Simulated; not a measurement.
# O2Y2I2, a composed functional: a self-consistent calculation at fixed positions

Program: an electronic-structure code (development build), plane waves with its own PAW datasets. The cell is a known structure type with other elements put in, then strained and with its atoms displaced. It was generated, and needn't be a real material.

## Input

Lengths are in Å, energies in eV and positions fractional. Keys for the starting density, mixing and convergence are left out.

```yaml
crystal:
  lattice:
    - [4.206103, 0.007944, 0.001781]
    - [0.007944, 4.112205, -0.006568]
    - [0.004042, -0.014905, 9.480155]
  atoms:
    - { symbol: O, position: [0.994511, 0.993639, 0.993015] }
    - { symbol: O, position: [0.519577, 0.504456, 0.00757] }
    - { symbol: "Y", position: [0.995942, 0.493192, 0.148666] }
    - { symbol: "Y", position: [0.509504, 0.034312, 0.861211] }
    - { symbol: I, position: [0.070949, 0.466027, 0.68061] }
    - { symbol: I, position: [0.519288, 0.94431, 0.331709] }
kpoints:
  mp_grid: { grid: [4, 5, 2], shift: [0.5, 0.5, 0.5] }
magnetization:
  spin_polarized: false
scf:
  occupations: { method: gaussian, width: 0.0641 }
  lower_state_search: "off"
hamiltonian:
  pseudopotentials: { kind: paw }
  xc: { exchange: rpw86, correlation: lda }
basis:
  ecutwfc: 420
```

## Result

- Free energy: -24287.7042 eV per cell, -4047.9507 eV per atom (its zero depends on the PAW datasets)
- Energy extrapolated to zero smearing: -24287.7042 eV per cell
- Valence electrons: 68
- k-points at the start of the run: 20
- Spin: not polarised

Electrons near each atom are the smooth valence density's integral over a sphere (radii in Å: O 0.95, Y 1.40, I 1.40). The spheres may overlap, only waves up to 11 Å⁻¹ are summed, and the values aren't ionic charges.

| Atom | Electrons |
|---|---|
| O 1 | 5.62 |
| O 2 | 5.63 |
| Y 3 | 8.63 |
| Y 4 | 8.67 |
| I 5 | 15.18 |
| I 6 | 15.16 |

Long-wave Fourier components of the smooth valence density, as the integral over the cell of the density times exp(-iG·r), in electrons:

| h k l | d, Å | Re | Im |
|---|---|---|---|
| 0 0 1 | 9.480 | 9.48 | 0.19 |
| 0 0 2 | 4.740 | -7.99 | 1.39 |
| 1 0 0 | 4.206 | -1.12 | -2.56 |
| 0 1 0 | 4.112 | -0.64 | 0.24 |
| 1 0 1 | 3.846 | 6.99 | 13.5 |
| 1 0 -1 | 3.843 | -4.96 | -8.12 |
| 0 1 -1 | 3.777 | -7.18 | 8.45 |
| 0 1 1 | 3.768 | 6.46 | -11.8 |
| 0 0 3 | 3.160 | 20.2 | -1.53 |
| 1 0 2 | 3.147 | -6.05 | -23.1 |
| 1 0 -2 | 3.145 | 3.42 | 29.0 |
| 0 1 -2 | 3.111 | 6.03 | -27.4 |
| 0 1 2 | 3.101 | -1.68 | 27.6 |
| 1 1 0 | 2.946 | -20.4 | 0.74 |

This state isn't known to be the ground state.
